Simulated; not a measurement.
# Na4Cu2As2, a composed functional: a self-consistent calculation at fixed positions

Program: an electronic-structure code (development build), plane waves with its own PAW datasets. The cell is a known structure type with other elements put in, at an estimated volume. It was generated, and needn't be a real material.

## Input

Lengths are in Å, energies in eV and positions fractional. Keys for the starting density, mixing and convergence are left out.

```yaml
crystal:
  lattice:
    - [4.416632, 3.49099, 0.0]
    - [4.416632, -3.49099, 0.0]
    - [0.0, 0.0, -5.307011]
  atoms:
    - { symbol: Na, position: [0.6873, 0.9699, 0.753] }
    - { symbol: Na, position: [0.3127, 0.0301, 0.253] }
    - { symbol: Na, position: [0.9699, 0.6873, 0.247] }
    - { symbol: Na, position: [0.0301, 0.3127, 0.747] }
    - { symbol: Cu, position: [0.4982, 0.4982, 0.0] }
    - { symbol: Cu, position: [0.5018, 0.5018, 0.5] }
    - { symbol: As, position: [0.2419, 0.7581, 0.75] }
    - { symbol: As, position: [0.7581, 0.2419, 0.25] }
kpoints:
  mp_grid: { grid: [2, 2, 2], shift: [0, 0, 0] }
magnetization:
  spin_polarized: false
scf:
  occupations: { method: gaussian, width: 0.0566 }
hamiltonian:
  pseudopotentials: { kind: paw }
  xc: { exchange: pbe, correlation: pbe, exx: { coeff: 0.43 } }
basis:
  ecutwfc: 420
```

## Result

The hybrid ran on the mesh above. Its free energy and density were then corrected to a 4×4×4 mesh, by adding the change that a PBE run showed between the two meshes.

- Free energy: -28915.2487 eV per cell, -3614.4061 eV per atom (its zero depends on the PAW datasets)
- Valence electrons: 104
- k-points at the start of the run: 6
- Spin: not polarised

Electrons near each atom are the smooth valence density's integral over a sphere (radii in Å: Na 1.40, Cu 1.40, As 1.40). The spheres may overlap, only waves up to 11 Å⁻¹ are summed, and the values aren't ionic charges.

| Atom | Electrons |
|---|---|
| Na 1 | 8.29 |
| Na 2 | 8.29 |
| Na 3 | 8.29 |
| Na 4 | 8.29 |
| Cu 5 | 18.82 |
| Cu 6 | 18.82 |
| As 7 | 14.31 |
| As 8 | 14.31 |

Long-wave Fourier components of the smooth valence density, as the integral over the cell of the density times exp(-iG·r), in electrons:

| h k l | d, Å | Re | Im |
|---|---|---|---|
| 0 1 0 | 5.478 | -23.9 | 0.00 |
| 1 0 0 | 5.478 | -23.9 | 0.00 |
| 1 1 0 | 4.417 | 41.6 | 0.00 |
| 0 1 1 | 3.812 | -12.6 | -0.06 |
| 0 1 -1 | 3.812 | 12.6 | -0.06 |
| 1 0 1 | 3.812 | 12.6 | -0.06 |
| 1 0 -1 | 3.812 | -12.6 | -0.06 |
| 1 -1 0 | 3.491 | 3.13 | 0.00 |
| 1 1 1 | 3.395 | 0.00 | 1.13 |
| 1 1 -1 | 3.395 | 0.00 | 1.13 |
| 1 -1 1 | 2.917 | -23.8 | 0.00 |
| 1 -1 -1 | 2.917 | 23.8 | 0.00 |
| 0 2 0 | 2.739 | 12.2 | 0.00 |
| 2 0 0 | 2.739 | 12.2 | 0.00 |

This state isn't known to be the ground state.
